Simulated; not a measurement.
# GeHo2Br2, PBE: a self-consistent calculation at fixed positions

Program: an electronic-structure code (development build), plane waves with its own PAW datasets. The cell is a known structure type with other elements put in, then strained and with its atoms displaced. It was generated, and needn't be a real material.

## Input

Lengths are in Å, energies in eV and positions fractional. Keys for the starting density, mixing and convergence are left out.

```yaml
crystal:
  lattice:
    - [2.109602, 3.577333, 0.007802]
    - [-1.942666, 3.480952, -0.116103]
    - [-1.696842, 0.976054, 9.912715]
  atoms:
    - { symbol: Ge, position: [0.012314, 0.963729, 0.995818] }
    - { symbol: Ho, position: [0.363962, 0.198758, 0.143198] }
    - { symbol: Ho, position: [0.62689, 0.745703, 0.840392] }
    - { symbol: Br, position: [0.81647, 0.387924, 0.338705] }
    - { symbol: Br, position: [0.268366, 0.525967, 0.665915] }
kpoints:
  mp_grid: { grid: [5, 5, 2], shift: [0.0, 0.5, 0.0] }
magnetization:
  spin_polarized: false
scf:
  occupations: { method: fermi_dirac }
  lower_state_search: "off"
hamiltonian:
  pseudopotentials: { kind: paw }
  xc: pbe
basis:
  ecutwfc: 420
```

## Result

- Free energy: -32501.5545 eV per cell, -6500.3109 eV per atom (its zero depends on the PAW datasets)
- Energy extrapolated to zero smearing: -32500.8962 eV per cell
- Valence electrons: 70
- k-points at the start of the run: 26
- Spin: not polarised

Electrons near each atom are the smooth valence density's integral over a sphere (radii in Å: Ge 1.40, Ho 1.40, Br 1.40). The spheres may overlap, only waves up to 11 Å⁻¹ are summed, and the values aren't ionic charges.

| Atom | Electrons |
|---|---|
| Ge 1 | 13.21 |
| Ho 2 | 18.96 |
| Ho 3 | 18.97 |
| Br 4 | 6.07 |
| Br 5 | 6.11 |

Long-wave Fourier components of the smooth valence density, as its integral over the cell times exp(-iG·r), in electrons:

| h k l | d, Å | Re | Im |
|---|---|---|---|
| 0 0 1 | 9.975 | 29.9 | 1.62 |
| 0 0 2 | 4.987 | -3.77 | -0.32 |
| 1 0 0 | 3.574 | -8.63 | -1.72 |
| 1 1 0 | 3.514 | -11.6 | -3.40 |
| 1 0 -1 | 3.455 | 10.0 | 0.47 |
| 1 1 1 | 3.406 | 2.76 | 1.73 |
| 0 1 0 | 3.400 | 8.23 | 1.40 |
| 0 1 1 | 3.387 | -9.70 | -1.90 |
| 0 0 3 | 3.325 | -10.3 | -3.79 |
| 1 0 1 | 3.281 | -13.2 | -4.29 |
| 1 1 -1 | 3.230 | -11.9 | -2.72 |
| 0 1 -1 | 3.072 | 38.7 | 6.38 |
| 0 1 2 | 3.044 | -11.9 | -3.54 |
| 1 0 -2 | 3.024 | 39.1 | -4.21 |

This state isn't known to be the ground state.
